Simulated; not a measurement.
# Sn4Nb10Si2, LDA: a self-consistent calculation at fixed positions

Program: an electronic-structure code (development build), plane waves with its own PAW datasets. The cell is strained, with displaced atoms. It was generated, and needn't be a real material.

## Input

Lengths are in Å, energies in eV and positions fractional. Keys for the starting density, mixing and convergence are left out.

```yaml
crystal:
  lattice:
    - [-0.006101, 0.028469, 5.231863]
    - [5.14549, -5.179629, 2.58047]
    - [5.401293, 5.429331, -2.592987]
  atoms:
    - { symbol: Sn, position: [0.696362, 0.481597, 0.848626] }
    - { symbol: Sn, position: [0.134491, 0.163813, 0.50228] }
    - { symbol: Sn, position: [0.306871, 0.501813, 0.14686] }
    - { symbol: Sn, position: [0.806667, 0.850492, 0.502494] }
    - { symbol: Nb, position: [0.226784, 0.862058, 0.271513] }
    - { symbol: Nb, position: [0.013887, 0.723944, 0.84478] }
    - { symbol: Nb, position: [0.791733, 0.155892, 0.70476] }
    - { symbol: Nb, position: [0.925212, 0.297051, 0.130408] }
    - { symbol: Nb, position: [0.284328, 0.2841, 0.845058] }
    - { symbol: Nb, position: [0.418045, 0.847683, 0.7233] }
    - { symbol: Nb, position: [0.701233, 0.753708, 0.156286] }
    - { symbol: Nb, position: [0.569089, 0.138215, 0.286351] }
    - { symbol: Nb, position: [0.715809, 0.522371, 0.516006] }
    - { symbol: Nb, position: [0.263125, 0.48415, 0.509334] }
    - { symbol: Si, position: [0.202076, 0.018793, 0.011553] }
    - { symbol: Si, position: [0.752472, 0.969153, 0.012517] }
kpoints:
  mp_grid: { grid: [4, 3, 3], shift: [0.0, 0.5, 0.5] }
magnetization:
  spin_polarized: false
scf:
  occupations: { method: fermi_dirac }
  lower_state_search: "off"
hamiltonian:
  pseudopotentials: { kind: paw }
  xc: lda
basis:
  ecutwfc: 420
```

## Result

- Free energy: -69164.0067 eV per cell, -4322.7504 eV per atom (its zero depends on the PAW datasets)
- Energy extrapolated to zero smearing: -69163.8393 eV per cell
- Valence electrons: 194
- k-points at the start of the run: 19
- Spin: not polarised

Electrons near each atom are the smooth valence density's integral over a sphere (radii in Å: Sn 1.40, Nb 1.40, Si 1.40). The spheres may overlap, only waves up to 11 Å⁻¹ are summed, and the values aren't ionic charges.

| Atom | Electrons |
|---|---|
| Sn 1 | 12.78 |
| Sn 2 | 12.65 |
| Sn 3 | 12.58 |
| Sn 4 | 12.73 |
| Nb 5 | 11.47 |
| Nb 6 | 11.44 |
| Nb 7 | 11.43 |
| Nb 8 | 11.43 |
| Nb 9 | 11.34 |
| Nb 10 | 11.31 |
| Nb 11 | 11.57 |
| Nb 12 | 11.35 |
| Nb 13 | 11.53 |
| Nb 14 | 11.46 |
| Si 15 | 3.85 |
| Si 16 | 3.99 |

Long-wave Fourier components of the smooth valence density, as its integral over the cell times exp(-iG·r), in electrons:

| h k l | d, Å | Re | Im |
|---|---|---|---|
| 0 0 1 | 7.666 | -8.86 | 2.80 |
| 0 1 0 | 7.313 | -7.05 | -0.77 |
| 0 1 -1 | 5.314 | -12.0 | 5.42 |
| 0 1 1 | 5.269 | -7.09 | -4.55 |
| 1 0 0 | 4.714 | 1.49 | 4.53 |
| 1 0 -1 | 4.691 | 6.64 | -4.72 |
| 1 1 0 | 4.681 | -3.35 | -1.78 |
| 1 1 -1 | 4.673 | -4.96 | -0.86 |
| 0 0 2 | 3.833 | -7.16 | -6.07 |
| 0 2 0 | 3.656 | -8.38 | 8.19 |
| 1 0 1 | 3.567 | -7.71 | 2.11 |
| 1 1 1 | 3.546 | 7.44 | 1.86 |
| 1 0 -2 | 3.537 | 11.7 | 3.39 |
| 1 1 -2 | 3.536 | -5.81 | 2.93 |

This state isn't known to be the ground state.
